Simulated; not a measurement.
# SeK2, PBE: a self-consistent calculation at fixed positions

Program: an electronic-structure code (development build), plane waves with its own PAW datasets. The cell is a known structure type with other elements put in, then strained and with its atoms displaced. It was generated, and needn't be a real material.

## Input

Lengths are in Å, energies in eV and positions fractional. Keys for the starting density, mixing and convergence are left out.

```yaml
crystal:
  lattice:
    - [0.047475, 3.764611, 3.71494]
    - [3.836843, 0.012342, 3.750074]
    - [3.785973, 3.748875, 0.063212]
  atoms:
    - { symbol: Se, position: [0.002224, 0.959545, 0.031103] }
    - { symbol: K, position: [0.233066, 0.296189, 0.299249] }
    - { symbol: K, position: [0.749612, 0.787224, 0.739221] }
kpoints:
  mp_grid: { grid: [4, 4, 4], shift: [0.5, 0.5, 0.0] }
magnetization:
  spin_polarized: false
scf:
  occupations: { method: fermi_dirac }
  lower_state_search: "off"
hamiltonian:
  pseudopotentials: { kind: paw }
  xc: pbe
basis:
  ecutwfc: 420
```

## Result

- Free energy: -8547.6481 eV per cell, -2849.2160 eV per atom (its zero depends on the PAW datasets)
- Energy extrapolated to zero smearing: -8547.6481 eV per cell
- Valence electrons: 34
- k-points at the start of the run: 32
- Spin: not polarised

Electrons near each atom are the smooth valence density's integral over a sphere (radii in Å: Se 1.40, K 1.40). The spheres may overlap, only waves up to 11 Å⁻¹ are summed, and the values aren't ionic charges.

| Atom | Electrons |
|---|---|
| Se 1 | 15.06 |
| K 2 | 7.89 |
| K 3 | 7.89 |

Long-wave Fourier components of the smooth valence density, as its integral over the cell times exp(-iG·r), in electrons:

| h k l | d, Å | Re | Im |
|---|---|---|---|
| 1 1 1 | 4.373 | 15.5 | -0.07 |
| 0 1 0 | 4.353 | 12.7 | 3.49 |
| 1 0 0 | 4.299 | 14.0 | -0.15 |
| 0 0 1 | 4.275 | 10.7 | -2.30 |
| 0 1 1 | 3.787 | 1.61 | 5.12 |
| 1 0 1 | 3.751 | 0.37 | -1.80 |
| 1 1 0 | 3.700 | 0.41 | 5.38 |
| 1 2 1 | 2.682 | 17.0 | -1.99 |
| 1 -1 0 | 2.666 | 18.1 | 0.13 |
| 1 1 2 | 2.663 | 17.4 | -5.17 |
| 2 1 1 | 2.644 | 18.4 | -2.10 |
| 0 1 -1 | 2.624 | 17.5 | 3.06 |
| 1 0 -1 | 2.612 | 18.1 | 3.26 |
| 1 2 2 | 2.294 | 6.61 | 2.73 |

This state isn't known to be the ground state.
